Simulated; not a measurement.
# HfPb, PBE: a self-consistent calculation at fixed positions

Program: an electronic-structure code (development build), plane waves with its own PAW datasets. The cell is a known structure type with other elements put in, at an estimated volume. It was generated, and needn't be a real material.

## Input

Lengths are in Å, energies in eV and positions fractional. Keys for the starting density, mixing and convergence are left out.

```yaml
crystal:
  lattice:
    - [0.0, 2.746044, 2.746044]
    - [2.746044, 0.0, 2.746044]
    - [2.746044, 2.746044, 0.0]
  atoms:
    - { symbol: Hf, position: [0.0, 0.0, 0.0] }
    - { symbol: Pb, position: [0.5, 0.5, 0.5] }
kpoints:
  mp_grid: { grid: [6, 6, 6], shift: [0.0, 0.0, 0.0] }
magnetization:
  spin_polarized: false
scf:
  occupations: { method: fermi_dirac, width: 0.0366 }
  lower_state_search: "off"
hamiltonian:
  pseudopotentials: { kind: paw }
  xc: pbe
basis:
  ecutwfc: 420
```

## Result

- Free energy: -27626.4729 eV per cell, -13813.2364 eV per atom (its zero depends on the PAW datasets)
- Energy extrapolated to zero smearing: -27626.4707 eV per cell
- Valence electrons: 40
- k-points at the start of the run: 16
- Spin: not polarised

Electrons near each atom are the smooth valence density's integral over a sphere (radii in Å: Hf 1.40, Pb 1.40). The spheres may overlap, only waves up to 11 Å⁻¹ are summed, and the values aren't ionic charges.

| Atom | Electrons |
|---|---|
| Hf 1 | 24.22 |
| Pb 2 | 12.66 |

Long-wave Fourier components of the smooth valence density, as its integral over the cell times exp(-iG·r), in electrons:

| h k l | d, Å | Re | Im |
|---|---|---|---|
| 0 1 0 | 3.171 | 10.0 | 0.00 |
| 1 0 0 | 3.171 | 10.0 | 0.00 |
| 1 1 1 | 3.171 | 10.0 | 0.00 |
| 0 0 1 | 3.171 | 10.0 | 0.00 |
| 0 1 1 | 2.746 | 23.1 | 0.00 |
| 1 0 1 | 2.746 | 23.1 | 0.00 |
| 1 1 0 | 2.746 | 23.1 | 0.00 |
| 1 1 2 | 1.942 | 15.7 | 0.00 |
| 1 -1 0 | 1.942 | 15.7 | 0.00 |
| 1 2 1 | 1.942 | 15.7 | 0.00 |
| 2 1 1 | 1.942 | 15.7 | 0.00 |
| 0 1 -1 | 1.942 | 15.7 | 0.00 |
| 1 0 -1 | 1.942 | 15.7 | 0.00 |
| 0 2 1 | 1.656 | 6.53 | 0.00 |

This state isn't known to be the ground state.
